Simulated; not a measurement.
# Ru4Sn16Mg4, r2SCAN: a self-consistent calculation at fixed positions

Program: an electronic-structure code (development build), plane waves with its own PAW datasets. The cell is strained, with displaced atoms. It was generated, and needn't be a real material.

## Input

Lengths are in Å, energies in eV and positions fractional. Keys for the starting density, mixing and convergence are left out.

```yaml
crystal:
  lattice:
    - [-3.492473, 10.171932, 5.530378]
    - [7.0185, 0.025793, -0.026445]
    - [3.544058, 3.433547, -5.576918]
  atoms:
    - { symbol: Ru, position: [0.142062, 0.281568, 0.630422], spin: 2.0 }
    - { symbol: Ru, position: [0.620127, 0.296016, 0.10435], spin: 2.0 }
    - { symbol: Ru, position: [0.358884, 0.728247, 0.905233], spin: 2.0 }
    - { symbol: Ru, position: [0.894225, 0.79165, 0.36484], spin: 2.0 }
    - { symbol: Sn, position: [0.355261, 0.558769, 0.632868] }
    - { symbol: Sn, position: [0.83434, 0.553255, 0.117952] }
    - { symbol: Sn, position: [0.254995, 0.065816, 0.512387] }
    - { symbol: Sn, position: [0.756197, 0.999011, 0.040075] }
    - { symbol: Sn, position: [0.99806, 0.169718, 0.314987] }
    - { symbol: Sn, position: [0.474425, 0.226917, 0.7374] }
    - { symbol: Sn, position: [0.089677, 0.706851, 0.399657] }
    - { symbol: Sn, position: [0.592335, 0.686006, 0.911101] }
    - { symbol: Sn, position: [0.405735, 0.244372, 0.121717] }
    - { symbol: Sn, position: [0.909961, 0.319813, 0.640479] }
    - { symbol: Sn, position: [0.508002, 0.756495, 0.201479] }
    - { symbol: Sn, position: [0.977374, 0.782531, 0.70733] }
    - { symbol: Sn, position: [0.248655, 0.017303, 0.930869] }
    - { symbol: Sn, position: [0.744258, 0.947946, 0.499878] }
    - { symbol: Sn, position: [0.148831, 0.485952, 0.86713] }
    - { symbol: Sn, position: [0.665667, 0.45231, 0.395587] }
    - { symbol: Mg, position: [0.972622, 0.002803, 0.029025] }
    - { symbol: Mg, position: [0.4837, 0.032445, 0.472623] }
    - { symbol: Mg, position: [0.25309, 0.580876, 0.215369] }
    - { symbol: Mg, position: [0.740798, 0.497323, 0.76856] }
kpoints:
  mp_grid: { grid: [2, 3, 3], shift: [0.5, 0.0, 0.0] }
magnetization:
  spin_polarized: true
scf:
  occupations: { method: fermi_dirac }
hamiltonian:
  pseudopotentials: { kind: paw }
  xc: r2scan
basis:
  ecutwfc: 500
```

## Result

- Free energy: -127884.0386 eV per cell, -5328.5016 eV per atom (its zero depends on the PAW datasets)
- Energy extrapolated to zero smearing: -127883.9220 eV per cell
- Valence electrons: 328
- k-points at the start of the run: 9
- Spin: collinear, with every site's spin moment under 0.01 μB

Electrons near each atom are the smooth valence density's integral over a sphere (radii in Å: Ru 1.40, Sn 1.40, Mg 1.40). The spheres may overlap, only waves up to 11 Å⁻¹ are summed, and the values aren't ionic charges.

| Atom | Electrons |
|---|---|
| Ru 1 | 15.15 |
| Ru 2 | 15.30 |
| Ru 3 | 15.21 |
| Ru 4 | 15.53 |
| Sn 5 | 12.34 |
| Sn 6 | 12.33 |
| Sn 7 | 12.26 |
| Sn 8 | 12.31 |
| Sn 9 | 12.37 |
| Sn 10 | 12.30 |
| Sn 11 | 12.38 |
| Sn 12 | 12.42 |
| Sn 13 | 12.43 |
| Sn 14 | 12.27 |
| Sn 15 | 12.27 |
| Sn 16 | 12.33 |
| Sn 17 | 12.41 |
| Sn 18 | 12.21 |
| Sn 19 | 12.30 |
| Sn 20 | 12.34 |
| Mg 21 | 9.31 |
| Mg 22 | 9.07 |
| Mg 23 | 9.17 |
| Mg 24 | 9.11 |

Long-wave Fourier components of the smooth valence density, as its integral over the cell times exp(-iG·r), in electrons:

| h k l | d, Å | Re | Im |
|---|---|---|---|
| 1 0 0 | 11.566 | -0.18 | -1.04 |
| 0 0 1 | 6.521 | 1.06 | 2.72 |
| 0 1 1 | 6.037 | 2.33 | -4.29 |
| 1 -1 0 | 5.982 | 15.5 | -9.05 |
| 1 -1 -1 | 5.953 | 6.28 | 9.11 |
| 0 1 0 | 5.912 | -5.88 | 5.00 |
| 1 0 1 | 5.818 | -2.40 | 5.21 |
| 2 0 0 | 5.783 | -1.96 | 10.8 |
| 1 0 -1 | 5.552 | -59.8 | 1.76 |
| 1 1 1 | 4.903 | 30.9 | -19.8 |
| 2 -1 0 | 4.867 | 31.7 | 18.9 |
| 2 -1 -1 | 4.770 | -5.42 | 15.5 |
| 1 1 0 | 4.755 | 1.17 | 5.26 |
| 2 0 1 | 4.449 | -9.75 | -7.19 |

This state isn't known to be the ground state.
